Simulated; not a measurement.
# Pr2K2Te4, PBE: a self-consistent calculation at fixed positions

Program: an electronic-structure code (development build), plane waves with its own PAW datasets. The cell matches entry 1533751 of the Crystallography Open Database, at 1.004 times its volume per atom.

## Input

Lengths are in Å, energies in eV and positions fractional. Keys for the starting density, mixing and convergence are left out.

```yaml
crystal:
  lattice:
    - [0.0, 2.65737643, 16.28443751]
    - [-2.3013489, -1.3286782, 16.28443751]
    - [2.3013489, -1.3286782, 16.28443751]
  atoms:
    - { symbol: Pr, position: [0.0, 0.0, 0.0], spin: 2.0 }
    - { symbol: Pr, position: [0.5, 0.5, 0.5], spin: -2.0 }
    - { symbol: K, position: [0.25, 0.25, 0.25] }
    - { symbol: K, position: [0.75, 0.75, 0.75] }
    - { symbol: Te, position: [0.130605, 0.130605, 0.130605] }
    - { symbol: Te, position: [0.630605, 0.630605, 0.630605] }
    - { symbol: Te, position: [0.369395, 0.369395, 0.369395] }
    - { symbol: Te, position: [0.869395, 0.869395, 0.869395] }
kpoints:
  mp_grid: { grid: [5, 5, 5], shift: [0.5, 0.5, 0.5] }
magnetization:
  spin_polarized: true
scf:
  occupations: { method: cold, width: 0.0483 }
hamiltonian:
  pseudopotentials: { kind: paw }
  xc: pbe
basis:
  ecutwfc: 420
```

## Result

- Free energy: -44875.7116 eV per cell, -5609.4639 eV per atom (its zero depends on the PAW datasets)
- Energy extrapolated to zero smearing: -44875.7116 eV per cell
- Valence electrons: 108
- k-points at the start of the run: 63 (the crystal's symmetry wasn't imposed)
- Spin: collinear
- Total spin moment of the cell: about 0.0 μB

Electrons near each atom are the smooth valence density's integral over a sphere (radii in Å: Pr 1.40, K 1.40, Te 1.40). The spheres may overlap, only waves up to 11 Å⁻¹ are summed, and the values aren't ionic charges. The spin moments are the program's own, from other spheres that don't overlap.

| Atom | Electrons | Spin moment, μB |
|---|---|---|
| Pr 1 | 10.35 | 2.08 |
| Pr 2 | 10.35 | -2.08 |
| K 3 | 7.84 | 0.00 |
| K 4 | 7.84 | 0.00 |
| Te 5 | 14.22 | 0.05 |
| Te 6 | 14.22 | -0.05 |
| Te 7 | 14.22 | -0.05 |
| Te 8 | 14.22 | 0.05 |

Long-wave Fourier components of the smooth valence density, as its integral over the cell times exp(-iG·r), in electrons:

| h k l | d, Å | Re | Im |
|---|---|---|---|
| 2 2 2 | 8.142 | 18.8 | 0.00 |
| 4 4 4 | 4.071 | -14.8 | 0.00 |
| 0 1 1 | 3.934 | -0.43 | 0.00 |
| 1 0 1 | 3.934 | -0.43 | 0.00 |
| 1 1 0 | 3.934 | -0.43 | 0.00 |
| 2 1 1 | 3.789 | -17.9 | 0.00 |
| 1 1 2 | 3.789 | -18.0 | 0.00 |
| 1 2 1 | 3.789 | -18.0 | 0.00 |
| 3 3 2 | 3.338 | 63.4 | 0.00 |
| 3 2 3 | 3.338 | 63.4 | 0.00 |
| 2 3 3 | 3.338 | 63.4 | 0.00 |
| 4 3 3 | 3.088 | -12.0 | 0.00 |
| 3 3 4 | 3.088 | -12.0 | 0.00 |
| 3 4 3 | 3.088 | -12.0 | 0.00 |

This state isn't known to be the ground state. An open f shell has many self-consistent states, and a run often ends in a higher one.
